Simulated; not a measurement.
# Pr2O2I2, r2SCAN +U: a self-consistent calculation at fixed positions

Program: an electronic-structure code (development build), plane waves with its own PAW datasets. The cell is a slab in vacuum. It was generated, and needn't be a real material.

## Input

Lengths are in Å, energies in eV and positions fractional. Keys for the starting density, mixing and convergence are left out.

```yaml
crystal:
  lattice:
    - [4.1338, 0.0, 0.0]
    - [0.010735, -9.218174, 0.0]
    - [0.0, 0.0, 15.836403]
  atoms:
    - { symbol: Pr, position: [0.953319, 0.138212, 0.064364], spin: 2.0 }
    - { symbol: Pr, position: [0.480628, 0.883319, 0.187952], spin: -2.0 }
    - { symbol: O, position: [0.008963, 0.986723, 0.207453] }
    - { symbol: O, position: [0.536573, 0.000213, 0.069081] }
    - { symbol: I, position: [0.011289, 0.687525, 0.084127] }
    - { symbol: I, position: [0.456614, 0.324923, 0.182745] }
kpoints:
  mp_grid: { grid: [4, 2, 1], shift: [0.5, 0.0, 0.0] }
magnetization:
  spin_polarized: true
scf:
  occupations: { method: methfessel_paxton, width: 0.1143 }
hamiltonian:
  pseudopotentials: { kind: paw }
  xc: r2scan
  hubbard:
    projectors: all-electron-ortho-atomic
    sites: [{ species: Pr, l: f, u_eff: 6.85 }]
basis:
  ecutwfc: 500
```

## Result

- Free energy: -30097.9077 eV per cell, -5016.3179 eV per atom (its zero depends on the PAW datasets)
- Energy extrapolated to zero smearing: -30097.9077 eV per cell
- Valence electrons: 72
- k-points at the start of the run: 4
- Spin: collinear
- Total spin moment of the cell: about 0.0 μB

Electrons near each atom are the smooth valence density's integral over a sphere (radii in Å: Pr 1.40, O 0.95, I 1.40). The spheres may overlap, only waves up to 11 Å⁻¹ are summed, and the values aren't ionic charges. The spin moments are the program's own, from other spheres that don't overlap.

| Atom | Electrons | Spin moment, μB |
|---|---|---|
| Pr 1 | 10.32 | 1.88 |
| Pr 2 | 10.48 | -1.88 |
| O 3 | 5.65 | 0.01 |
| O 4 | 5.72 | -0.02 |
| I 5 | 15.16 | 0.01 |
| I 6 | 15.11 | -0.02 |

Long-wave Fourier components of the smooth valence density, as the integral over the cell of the density times exp(-iG·r), in electrons:

| h k l | d, Å | Re | Im |
|---|---|---|---|
| 0 0 1 | 15.836 | 44.4 | -48.5 |
| 0 1 0 | 9.218 | 14.4 | 0.10 |
| 0 1 1 | 7.967 | 6.76 | -6.77 |
| 0 1 -1 | 7.967 | 10.1 | 11.5 |
| 0 0 2 | 7.918 | -4.29 | -49.0 |
| 0 1 2 | 6.006 | 0.98 | -1.94 |
| 0 1 -2 | 6.006 | -1.98 | 12.7 |
| 0 0 3 | 5.279 | -21.9 | -16.8 |
| 0 2 0 | 4.609 | -6.78 | 2.35 |
| 0 1 3 | 4.581 | 6.63 | 2.55 |
| 0 1 -3 | 4.581 | -7.79 | 4.18 |
| 0 2 1 | 4.426 | 4.50 | -3.79 |
| 0 2 -1 | 4.426 | -16.0 | -11.7 |
| 1 0 0 | 4.134 | 0.33 | -2.10 |

This state isn't known to be the ground state. An open f shell has many self-consistent states, and a run often ends in a higher one.
